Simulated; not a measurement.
# S8Re4, RPBE: a self-consistent calculation at fixed positions

Program: an electronic-structure code (development build), plane waves with its own PAW datasets. The cell is a known structure type with other elements put in, then strained and with its atoms displaced. It was generated, and needn't be a real material.

## Input

Lengths are in Å, energies in eV and positions fractional. Keys for the starting density, mixing and convergence are left out.

```yaml
crystal:
  lattice:
    - [6.426373, 0.131023, 0.037952]
    - [-1.501648, 5.936764, 0.058892]
    - [-0.23789, -3.141529, 5.815268]
  atoms:
    - { symbol: S, position: [0.696726, 0.492596, 0.11445] }
    - { symbol: S, position: [0.308, 0.524012, 0.891359] }
    - { symbol: S, position: [0.222295, 0.484696, 0.364568] }
    - { symbol: S, position: [0.78009, 0.498031, 0.619568] }
    - { symbol: Re, position: [0.49209, 0.302491, 0.309317] }
    - { symbol: Re, position: [0.503833, 0.707157, 0.697512] }
    - { symbol: S, position: [0.22556, 0.976407, 0.357067] }
    - { symbol: S, position: [0.787053, 0.037689, 0.646935] }
    - { symbol: Re, position: [0.482803, 0.751455, 0.303904] }
    - { symbol: Re, position: [0.487114, 0.265211, 0.708138] }
    - { symbol: S, position: [0.719802, 0.99409, 0.122464] }
    - { symbol: S, position: [0.290707, 0.015766, 0.877255] }
kpoints:
  mp_grid: { grid: [3, 4, 3], shift: [0.0, 0.0, 0.0] }
magnetization:
  spin_polarized: false
scf:
  occupations: { method: fermi_dirac }
  lower_state_search: "off"
hamiltonian:
  pseudopotentials: { kind: paw }
  xc: rpbe
basis:
  ecutwfc: 420
```

## Result

- Free energy: -50772.0961 eV per cell, -4231.0080 eV per atom (its zero depends on the PAW datasets)
- Energy extrapolated to zero smearing: -50772.0842 eV per cell
- Valence electrons: 108
- k-points at the start of the run: 19
- Spin: not polarised

Electrons near each atom are the smooth valence density's integral over a sphere (radii in Å: S 1.32, Re 1.40). The spheres may overlap, only waves up to 11 Å⁻¹ are summed, and the values aren't ionic charges.

| Atom | Electrons |
|---|---|
| S 1 | 5.56 |
| S 2 | 5.83 |
| S 3 | 5.75 |
| S 4 | 5.56 |
| Re 5 | 14.03 |
| Re 6 | 13.94 |
| S 7 | 5.49 |
| S 8 | 5.26 |
| Re 9 | 14.00 |
| Re 10 | 14.06 |
| S 11 | 5.28 |
| S 12 | 5.39 |

Long-wave Fourier components of the smooth valence density, as its integral over the cell times exp(-iG·r), in electrons:

| h k l | d, Å | Re | Im |
|---|---|---|---|
| 1 0 0 | 6.181 | -52.8 | -2.68 |
| 0 0 1 | 5.852 | -14.4 | 0.08 |
| 0 1 -1 | 5.348 | 0.93 | 0.39 |
| 0 1 0 | 5.283 | -8.25 | -0.41 |
| 1 -1 0 | 4.695 | 7.99 | 0.59 |
| 1 0 -1 | 4.638 | 11.6 | 1.05 |
| 1 -1 1 | 4.328 | -0.06 | 1.66 |
| 1 0 1 | 3.945 | 6.21 | 0.17 |
| 1 1 -1 | 3.810 | -1.32 | 1.29 |
| 1 1 0 | 3.566 | 8.19 | -0.35 |
| 0 1 -2 | 3.288 | 2.72 | 0.17 |
| 0 1 1 | 3.243 | 4.03 | -0.08 |
| 1 -1 -1 | 3.232 | -2.12 | -1.52 |
| 2 0 0 | 3.091 | 14.4 | 4.56 |

This state isn't known to be the ground state.
